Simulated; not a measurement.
# Cr, PBE: a self-consistent calculation at fixed positions

Program: an electronic-structure code (development build), plane waves with its own PAW datasets. The system is an isolated atom, molecule or cluster in a periodic box.

## Input

Lengths are in Å, energies in eV and positions fractional. Keys for the starting density, mixing and convergence are left out.

```yaml
crystal:
  lattice:
    - [9.932901, 0.0, 0.0]
    - [0.0, 9.932901, 0.0]
    - [0.0, 0.0, 9.932901]
  atoms:
    - { symbol: Cr, position: [0.5, 0.5, 0.5], spin: 6.0 }
kpoints:
  mp_grid: { grid: [1, 1, 1], shift: [0.0, 0.0, 0.0] }
magnetization:
  spin_polarized: true
scf:
  occupations: { method: fermi_dirac }
hamiltonian:
  pseudopotentials: { kind: paw }
  xc: pbe
basis:
  ecutwfc: 420
```

## Result

- Free energy: -3373.6361 eV per cell, -3373.6361 eV per atom (its zero depends on the PAW datasets)
- Energy extrapolated to zero smearing: -3373.6360 eV per cell
- Valence electrons: 14
- k-points at the start of the run: 1
- Spin: collinear
- Total spin moment of the cell: about 6.0 μB

Electrons near each atom are the smooth valence density's integral over a sphere (radii in Å: Cr 1.40). The spheres may overlap, only waves up to 11 Å⁻¹ are summed, and the values aren't ionic charges. The spin moments are the program's own, from other spheres that don't overlap.

| Atom | Electrons | Spin moment, μB |
|---|---|---|
| Cr 1 | 12.78 | 5.99 |

Long-wave Fourier components of the smooth valence density, as its integral over the cell times exp(-iG·r), in electrons:

| h k l | d, Å | Re | Im |
|---|---|---|---|
| 0 0 1 | 9.933 | -13.4 | 0.00 |
| 0 1 0 | 9.933 | -13.4 | 0.00 |
| 1 0 0 | 9.933 | -13.4 | 0.00 |
| 0 1 1 | 7.024 | 12.8 | 0.00 |
| 0 1 -1 | 7.024 | 12.8 | 0.00 |
| 1 0 1 | 7.024 | 12.8 | 0.00 |
| 1 0 -1 | 7.024 | 12.8 | 0.00 |
| 1 1 0 | 7.024 | 12.8 | 0.00 |
| 1 -1 0 | 7.024 | 12.8 | 0.00 |
| 1 1 1 | 5.735 | -12.3 | 0.00 |
| 1 1 -1 | 5.735 | -12.3 | 0.00 |
| 1 -1 1 | 5.735 | -12.3 | 0.00 |
| 1 -1 -1 | 5.735 | -12.3 | 0.00 |
| 0 0 2 | 4.966 | 11.8 | 0.00 |

This state isn't known to be the ground state.
